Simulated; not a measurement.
# PbF3Cs, PBE: a self-consistent calculation at fixed positions

Program: an electronic-structure code (development build), plane waves with its own PAW datasets. The cell is strained, with displaced atoms. It was generated, and needn't be a real material.

## Input

Lengths are in Å, energies in eV and positions fractional. Keys for the starting density, mixing and convergence are left out.

```yaml
crystal:
  lattice:
    - [4.871769, 0.020307, -0.00301]
    - [0.020307, 4.842181, 0.024115]
    - [-0.00301, 0.024115, 4.890984]
  atoms:
    - { symbol: Pb, position: [0.019824, 0.986327, 0.980172] }
    - { symbol: F, position: [0.511472, 0.031111, 0.977023] }
    - { symbol: F, position: [0.956572, 0.506396, 0.953395] }
    - { symbol: F, position: [0.986892, 0.021486, 0.485957] }
    - { symbol: Cs, position: [0.459475, 0.499634, 0.519148] }
kpoints:
  mp_grid: { grid: [4, 4, 4], shift: [0.5, 0.0, 0.5] }
magnetization:
  spin_polarized: false
scf:
  occupations: { method: fermi_dirac }
  lower_state_search: "off"
hamiltonian:
  pseudopotentials: { kind: paw }
  xc: pbe
basis:
  ecutwfc: 420
```

## Result

- Free energy: -20006.4014 eV per cell, -4001.2803 eV per atom (its zero depends on the PAW datasets)
- Energy extrapolated to zero smearing: -20006.4014 eV per cell
- Valence electrons: 44
- k-points at the start of the run: 32
- Spin: not polarised

Electrons near each atom are the smooth valence density's integral over a sphere (radii in Å: Pb 1.40, F 0.96, Cs 1.40). The spheres may overlap, only waves up to 11 Å⁻¹ are summed, and the values aren't ionic charges.

| Atom | Electrons |
|---|---|
| Pb 1 | 11.81 |
| F 2 | 6.66 |
| F 3 | 6.67 |
| F 4 | 6.66 |
| Cs 5 | 6.68 |

Long-wave Fourier components of the smooth valence density, as the integral over the cell of the density times exp(-iG·r), in electrons:

| h k l | d, Å | Re | Im |
|---|---|---|---|
| 0 0 1 | 4.891 | 11.0 | 4.24 |
| 1 0 0 | 4.872 | 11.2 | 0.05 |
| 0 1 0 | 4.842 | 11.2 | -1.02 |
| 0 1 1 | 3.458 | 6.35 | -0.21 |
| 1 0 -1 | 3.454 | 5.97 | 0.51 |
| 1 0 1 | 3.449 | 5.50 | 2.24 |
| 1 1 0 | 3.449 | 6.58 | 0.52 |
| 0 1 -1 | 3.424 | 6.39 | 1.42 |
| 1 -1 0 | 3.420 | 6.16 | -2.10 |
| 1 1 1 | 2.827 | -10.9 | -2.00 |
| 1 -1 -1 | 2.813 | -11.8 | -3.95 |
| 1 1 -1 | 2.810 | -11.0 | 1.11 |
| 1 -1 1 | 2.792 | -10.2 | -7.00 |
| 0 0 2 | 2.445 | 20.8 | 5.93 |

This state isn't known to be the ground state.
